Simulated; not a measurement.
# La4CuLiO8, PBE: a self-consistent calculation at fixed positions

Program: an electronic-structure code (development build), plane waves with its own PAW datasets. The cell is a slab in vacuum. It was generated, and needn't be a real material.

## Input

Lengths are in Å, energies in eV and positions fractional. Keys for the starting density, mixing and convergence are left out.

```yaml
crystal:
  lattice:
    - [5.086702, 0.0, 0.0]
    - [-0.212013, 5.146214, 0.0]
    - [0.0, 0.0, 18.352982]
  atoms:
    - { symbol: La, position: [0.744055, 0.996458, 0.081205] }
    - { symbol: La, position: [0.743497, 0.983569, 0.271356] }
    - { symbol: La, position: [0.249689, 0.493204, 0.079661] }
    - { symbol: La, position: [0.257335, 0.493224, 0.269568] }
    - { symbol: Cu, position: [0.255304, 0.983227, 0.169809] }
    - { symbol: Li, position: [0.745632, 0.48265, 0.172816] }
    - { symbol: O, position: [0.478904, 0.743887, 0.173569] }
    - { symbol: O, position: [0.015263, 0.235167, 0.172699] }
    - { symbol: O, position: [0.016675, 0.742635, 0.176162] }
    - { symbol: O, position: [0.47972, 0.241506, 0.173694] }
    - { symbol: O, position: [0.243129, 0.978823, 0.296828] }
    - { symbol: O, position: [0.241603, 0.997642, 0.048065] }
    - { symbol: O, position: [0.742213, 0.485244, 0.299061] }
    - { symbol: O, position: [0.745718, 0.498998, 0.047919] }
kpoints:
  mp_grid: { grid: [4, 4, 1], shift: [0.0, 0.0, 0.0] }
magnetization:
  spin_polarized: false
scf:
  occupations: { method: fermi_dirac }
  lower_state_search: "off"
hamiltonian:
  pseudopotentials: { kind: paw }
  xc: pbe
basis:
  ecutwfc: 420
```

## Result

- Free energy: -36384.0004 eV per cell, -2598.8572 eV per atom (its zero depends on the PAW datasets)
- Energy extrapolated to zero smearing: -36383.9871 eV per cell
- Valence electrons: 114
- k-points at the start of the run: 10
- Spin: not polarised

Electrons near each atom are the smooth valence density's integral over a sphere (radii in Å: La 1.40, Cu 1.40, Li 1.40, O 0.95). The spheres may overlap, only waves up to 11 Å⁻¹ are summed, and the values aren't ionic charges.

| Atom | Electrons |
|---|---|
| La 1 | 8.24 |
| La 2 | 8.21 |
| La 3 | 8.28 |
| La 4 | 8.27 |
| Cu 5 | 21.23 |
| Li 6 | 4.48 |
| O 7 | 5.84 |
| O 8 | 5.77 |
| O 9 | 5.82 |
| O 10 | 5.83 |
| O 11 | 5.60 |
| O 12 | 5.59 |
| O 13 | 5.58 |
| O 14 | 5.57 |

Long-wave Fourier components of the smooth valence density, as the integral over the cell of the density times exp(-iG·r), in electrons:

| h k l | d, Å | Re | Im |
|---|---|---|---|
| 0 0 1 | 18.353 | 45.2 | -86.6 |
| 0 0 2 | 9.177 | -33.3 | -48.4 |
| 0 0 3 | 6.118 | -19.3 | 1.38 |
| 0 1 0 | 5.146 | 14.7 | 2.11 |
| 1 0 0 | 5.082 | -1.36 | -17.1 |
| 0 1 1 | 4.955 | 9.07 | -12.4 |
| 0 1 -1 | 4.955 | 5.12 | 13.3 |
| 1 0 1 | 4.898 | -15.1 | -7.12 |
| 1 0 -1 | 4.898 | 14.5 | -9.54 |
| 0 0 4 | 4.588 | -1.39 | -1.92 |
| 0 1 2 | 4.489 | -6.91 | -13.9 |
| 0 1 -2 | 4.489 | -8.54 | 10.7 |
| 1 0 2 | 4.446 | -13.4 | 9.41 |
| 1 0 -2 | 4.446 | 15.0 | 8.42 |

This state isn't known to be the ground state.
